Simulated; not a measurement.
# Os2Cr2In6, a composed functional: a self-consistent calculation at fixed positions

Program: an electronic-structure code (development build), plane waves with its own PAW datasets. The cell is a known structure type with other elements put in, at an estimated volume. It was generated, and needn't be a real material.

## Input

Lengths are in Å, energies in eV and positions fractional. Keys for the starting density, mixing and convergence are left out.

```yaml
crystal:
  lattice:
    - [3.198515, 5.539986, 0.0]
    - [-3.198515, 5.539986, 0.0]
    - [0.0, 0.0, 5.948854]
  atoms:
    - { symbol: Os, position: [0.3333, 0.3334, 0.75] }
    - { symbol: Os, position: [0.6666, 0.6667, 0.25] }
    - { symbol: Cr, position: [0.0, 0.0, 0.0] }
    - { symbol: Cr, position: [0.0, 0.0, 0.5] }
    - { symbol: In, position: [0.19335, 0.19335, 0.25] }
    - { symbol: In, position: [0.80665, 0.3867, 0.75] }
    - { symbol: In, position: [0.6133, 0.19335, 0.25] }
    - { symbol: In, position: [0.80665, 0.80665, 0.75] }
    - { symbol: In, position: [0.19335, 0.6133, 0.25] }
    - { symbol: In, position: [0.3867, 0.80665, 0.75] }
kpoints:
  mp_grid: { grid: [3, 3, 3], shift: [0.0, 0.0, 0.5] }
magnetization:
  spin_polarized: false
scf:
  occupations: { method: fermi_dirac, width: 0.0125 }
  lower_state_search: "off"
hamiltonian:
  pseudopotentials: { kind: paw }
  xc: { exchange: r2scan, correlation: pbesol }
basis:
  ecutwfc: 500
```

## Result

- Free energy: -63305.4205 eV per cell, -6330.5421 eV per atom (its zero depends on the PAW datasets)
- Energy extrapolated to zero smearing: -63305.4185 eV per cell
- Valence electrons: 138
- k-points at the start of the run: 8
- Spin: not polarised

Electrons near each atom are the smooth valence density's integral over a sphere (radii in Å: Os 1.40, Cr 1.40, In 1.40). The spheres may overlap, only waves up to 11 Å⁻¹ are summed, and the values aren't ionic charges.

| Atom | Electrons |
|---|---|
| Os 1 | 14.37 |
| Os 2 | 14.37 |
| Cr 3 | 13.42 |
| Cr 4 | 13.42 |
| In 5 | 11.61 |
| In 6 | 11.61 |
| In 7 | 11.61 |
| In 8 | 11.61 |
| In 9 | 11.61 |
| In 10 | 11.61 |

Long-wave Fourier components of the smooth valence density, as its integral over the cell times exp(-iG·r), in electrons:

| h k l | d, Å | Re | Im |
|---|---|---|---|
| 1 0 0 | 5.540 | 9.82 | 0.00 |
| 0 1 0 | 5.540 | 9.82 | 0.00 |
| 1 1 0 | 5.540 | 9.82 | 0.00 |
| 1 0 1 | 4.054 | -2.74 | 0.01 |
| 1 0 -1 | 4.054 | 2.74 | -0.01 |
| 0 1 1 | 4.054 | -2.74 | -0.01 |
| 0 1 -1 | 4.054 | 2.74 | 0.01 |
| 1 1 1 | 4.054 | 2.74 | 0.00 |
| 1 1 -1 | 4.054 | -2.74 | 0.00 |
| 1 -1 0 | 3.199 | 26.9 | 0.01 |
| 2 1 0 | 3.199 | 26.9 | 0.01 |
| 1 2 0 | 3.199 | 26.9 | -0.01 |
| 0 0 2 | 2.974 | -44.4 | 0.00 |
| 2 0 0 | 2.770 | -9.67 | -0.01 |

This state isn't known to be the ground state.
